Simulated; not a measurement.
# Sr2Te2Se2, a composed functional: a self-consistent calculation at fixed positions

Program: an electronic-structure code (development build), plane waves with its own PAW datasets. The cell is a known structure type with other elements put in, at an estimated volume. It was generated, and needn't be a real material.

## Input

Lengths are in Å, energies in eV and positions fractional. Keys for the starting density, mixing and convergence are left out.

```yaml
crystal:
  lattice:
    - [4.477224, 0.0, 0.0]
    - [0.0, 4.477224, 0.0]
    - [0.0, 0.0, 7.550372]
  atoms:
    - { symbol: Sr, position: [0.25, 0.25, 0.2015] }
    - { symbol: Sr, position: [0.75, 0.75, 0.7985] }
    - { symbol: Te, position: [0.75, 0.25, 0.0] }
    - { symbol: Te, position: [0.25, 0.75, 0.0] }
    - { symbol: Se, position: [0.25, 0.25, 0.6429] }
    - { symbol: Se, position: [0.75, 0.75, 0.3571] }
kpoints:
  mp_grid: { grid: [2, 2, 1], shift: [0, 0, 0] }
magnetization:
  spin_polarized: false
scf:
  occupations: { method: methfessel_paxton, width: 0.0506 }
hamiltonian:
  pseudopotentials: { kind: paw }
  xc:
    exchange: hjs_pbesol
    correlation: pbesol
    exx: { coeff: 0.205, omega: 0.282 }
basis:
  ecutwfc: 420
```

## Result

The hybrid ran on the mesh above. Its free energy and density were then corrected to a 4×4×3 mesh, by adding the change that a PBEsol run showed between the two meshes.

- Free energy: -31727.4378 eV per cell, -5287.9063 eV per atom (its zero depends on the PAW datasets)
- Valence electrons: 84
- k-points at the start of the run: 3
- Spin: not polarised

Electrons near each atom are the smooth valence density's integral over a sphere (radii in Å: Sr 1.40, Te 1.40, Se 1.40). The spheres may overlap, only waves up to 11 Å⁻¹ are summed, and the values aren't ionic charges.

| Atom | Electrons |
|---|---|
| Sr 1 | 8.44 |
| Sr 2 | 8.44 |
| Te 3 | 14.45 |
| Te 4 | 14.45 |
| Se 5 | 14.77 |
| Se 6 | 14.77 |

Long-wave Fourier components of the smooth valence density, as its integral over the cell times exp(-iG·r), in electrons:

| h k l | d, Å | Re | Im |
|---|---|---|---|
| 0 0 1 | 7.550 | 15.4 | 0.00 |
| 0 1 1 | 3.851 | 8.16 | 0.00 |
| 0 1 -1 | 3.851 | -8.16 | 0.00 |
| 1 0 1 | 3.851 | 8.16 | 0.00 |
| 1 0 -1 | 3.851 | -8.16 | 0.00 |
| 0 0 2 | 3.775 | 7.19 | 0.00 |
| 1 1 0 | 3.166 | -12.5 | 0.00 |
| 1 -1 0 | 3.166 | 12.5 | 0.00 |
| 1 1 1 | 2.920 | 28.9 | 0.00 |
| 1 1 -1 | 2.920 | 28.9 | 0.00 |
| 1 -1 1 | 2.920 | -28.9 | 0.00 |
| 1 -1 -1 | 2.920 | -28.9 | 0.00 |
| 0 1 2 | 2.886 | -25.8 | 0.00 |
| 0 1 -2 | 2.886 | 25.8 | 0.00 |

This state isn't known to be the ground state.
